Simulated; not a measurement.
# Sb2FeDy6, PBE: a self-consistent calculation at fixed positions

Program: an electronic-structure code (development build), plane waves with its own PAW datasets. The cell is strained, with displaced atoms. It was generated, and needn't be a real material.

## Input

Lengths are in Å, energies in eV and positions fractional. Keys for the starting density, mixing and convergence are left out.

```yaml
crystal:
  lattice:
    - [3.918648, 6.810492, -0.039391]
    - [-3.953727, 6.830744, 0.003657]
    - [-0.021958, -0.010523, 4.029183]
  atoms:
    - { symbol: Sb, position: [0.302549, 0.386316, 0.997718] }
    - { symbol: Sb, position: [0.663009, 0.71087, 0.986029] }
    - { symbol: Fe, position: [0.045538, 0.99605, 0.53959] }
    - { symbol: Dy, position: [0.601177, 0.440837, 0.569522] }
    - { symbol: Dy, position: [0.395992, 0.998107, 0.501354] }
    - { symbol: Dy, position: [0.938675, 0.662342, 0.460144] }
    - { symbol: Dy, position: [0.242068, 0.744022, 0.012897] }
    - { symbol: Dy, position: [0.767639, 0.011219, 0.992041] }
    - { symbol: Dy, position: [0.960685, 0.290233, 0.957408] }
kpoints:
  mp_grid: { grid: [3, 3, 5], shift: [0.5, 0.5, 0.5] }
magnetization:
  spin_polarized: false
scf:
  occupations: { method: fermi_dirac }
  lower_state_search: "off"
hamiltonian:
  pseudopotentials: { kind: paw }
  xc: pbe
basis:
  ecutwfc: 420
```

## Result

- Free energy: -81062.8392 eV per cell, -9006.9821 eV per atom (its zero depends on the PAW datasets)
- Energy extrapolated to zero smearing: -81060.7907 eV per cell
- Valence electrons: 166
- k-points at the start of the run: 23
- Spin: not polarised

Electrons near each atom are the smooth valence density's integral over a sphere (radii in Å: Sb 1.40, Fe 1.40, Dy 1.40). The spheres may overlap, only waves up to 11 Å⁻¹ are summed, and the values aren't ionic charges.

| Atom | Electrons |
|---|---|
| Sb 1 | 13.34 |
| Sb 2 | 13.56 |
| Fe 3 | 15.72 |
| Dy 4 | 18.03 |
| Dy 5 | 17.99 |
| Dy 6 | 18.12 |
| Dy 7 | 18.23 |
| Dy 8 | 18.09 |
| Dy 9 | 18.09 |

Long-wave Fourier components of the smooth valence density, as its integral over the cell times exp(-iG·r), in electrons:

| h k l | d, Å | Re | Im |
|---|---|---|---|
| 0 1 0 | 6.833 | 6.19 | 12.9 |
| 1 1 0 | 6.821 | 9.89 | -4.84 |
| 1 0 0 | 6.803 | 11.4 | 5.35 |
| 0 0 1 | 4.029 | 10.4 | 10.7 |
| 1 2 0 | 3.946 | -8.62 | -6.33 |
| 1 -1 0 | 3.936 | 4.33 | -3.78 |
| 2 1 0 | 3.929 | 3.95 | -3.95 |
| 1 0 -1 | 3.485 | 8.63 | 3.63 |
| 0 1 1 | 3.481 | 1.84 | -5.40 |
| 1 1 -1 | 3.477 | -4.54 | 0.96 |
| 1 1 1 | 3.461 | 11.6 | 20.4 |
| 0 1 -1 | 3.460 | -16.1 | -3.37 |
| 1 0 1 | 3.448 | -0.59 | -0.45 |
| 0 2 0 | 3.417 | 10.6 | 6.84 |

This state isn't known to be the ground state.
